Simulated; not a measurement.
# NSSeCl6Sb, PBE: a self-consistent calculation at fixed positions

Program: an electronic-structure code (development build), plane waves with its own PAW datasets. The cell is a crystal's, with a point defect. It was generated, and needn't be a real material.

## Input

Lengths are in Å, energies in eV and positions fractional. Keys for the starting density, mixing and convergence are left out.

```yaml
crystal:
  lattice:
    - [-0.044841, -0.007757, 6.983191]
    - [4.642583, -4.002312, 3.466482]
    - [4.61795, 3.921315, -3.52546]
  atoms:
    - { symbol: "N", position: [0.99679, 0.503813, 0.509078] }
    - { symbol: S, position: [0.178614, 0.300672, 0.680585] }
    - { symbol: Se, position: [0.818913, 0.6813, 0.320215] }
    - { symbol: Cl, position: [0.296688, 0.71744, 0.305389] }
    - { symbol: Cl, position: [0.708823, 0.292901, 0.703569] }
    - { symbol: Sb, position: [0.986641, 0.016293, 0.002074] }
    - { symbol: Cl, position: [0.252464, 0.156471, 0.176771] }
    - { symbol: Cl, position: [0.234973, 0.825273, 0.828632] }
    - { symbol: Cl, position: [0.770513, 0.179191, 0.179276] }
    - { symbol: Cl, position: [0.781693, 0.81009, 0.844008] }
kpoints:
  mp_grid: { grid: [4, 3, 3], shift: [0.5, 0.5, 0.5] }
magnetization:
  spin_polarized: false
scf:
  occupations: { method: fermi_dirac }
  lower_state_search: "off"
hamiltonian:
  pseudopotentials: { kind: paw }
  xc: pbe
basis:
  ecutwfc: 420
```

## Result

- Free energy: -19717.4304 eV per cell, -1971.7430 eV per atom (its zero depends on the PAW datasets)
- Energy extrapolated to zero smearing: -19717.4303 eV per cell
- Valence electrons: 84
- k-points at the start of the run: 18
- Spin: not polarised

Electrons near each atom are the smooth valence density's integral over a sphere (radii in Å: N 1.02, S 1.32, Se 1.40, Cl 1.28, Sb 1.40). The spheres may overlap, only waves up to 11 Å⁻¹ are summed, and the values aren't ionic charges.

| Atom | Electrons |
|---|---|
| N 1 | 5.84 |
| S 2 | 5.90 |
| Se 3 | 16.06 |
| Cl 4 | 6.24 |
| Cl 5 | 6.27 |
| Sb 6 | 13.56 |
| Cl 7 | 6.30 |
| Cl 8 | 6.23 |
| Cl 9 | 6.31 |
| Cl 10 | 6.26 |

Long-wave Fourier components of the smooth valence density, as its integral over the cell times exp(-iG·r), in electrons:

| h k l | d, Å | Re | Im |
|---|---|---|---|
| 0 1 0 | 6.069 | 8.61 | 7.82 |
| 0 0 1 | 5.965 | 7.61 | -8.75 |
| 1 0 -1 | 5.610 | 1.74 | 0.28 |
| 1 1 0 | 5.541 | 2.13 | -1.67 |
| 1 1 -1 | 5.242 | 22.3 | -7.85 |
| 1 0 0 | 5.230 | 23.1 | 9.28 |
| 0 1 1 | 4.629 | 31.1 | -1.87 |
| 0 1 -1 | 3.958 | 14.2 | -6.14 |
| 1 -1 -1 | 3.504 | 16.7 | 8.86 |
| 2 1 -1 | 3.491 | 19.8 | 1.79 |
| 1 2 0 | 3.474 | 15.8 | -9.75 |
| 1 0 -2 | 3.467 | 16.1 | -6.35 |
| 1 1 1 | 3.431 | 15.6 | 7.83 |
| 1 -1 0 | 3.247 | 8.52 | -6.56 |

This state isn't known to be the ground state.
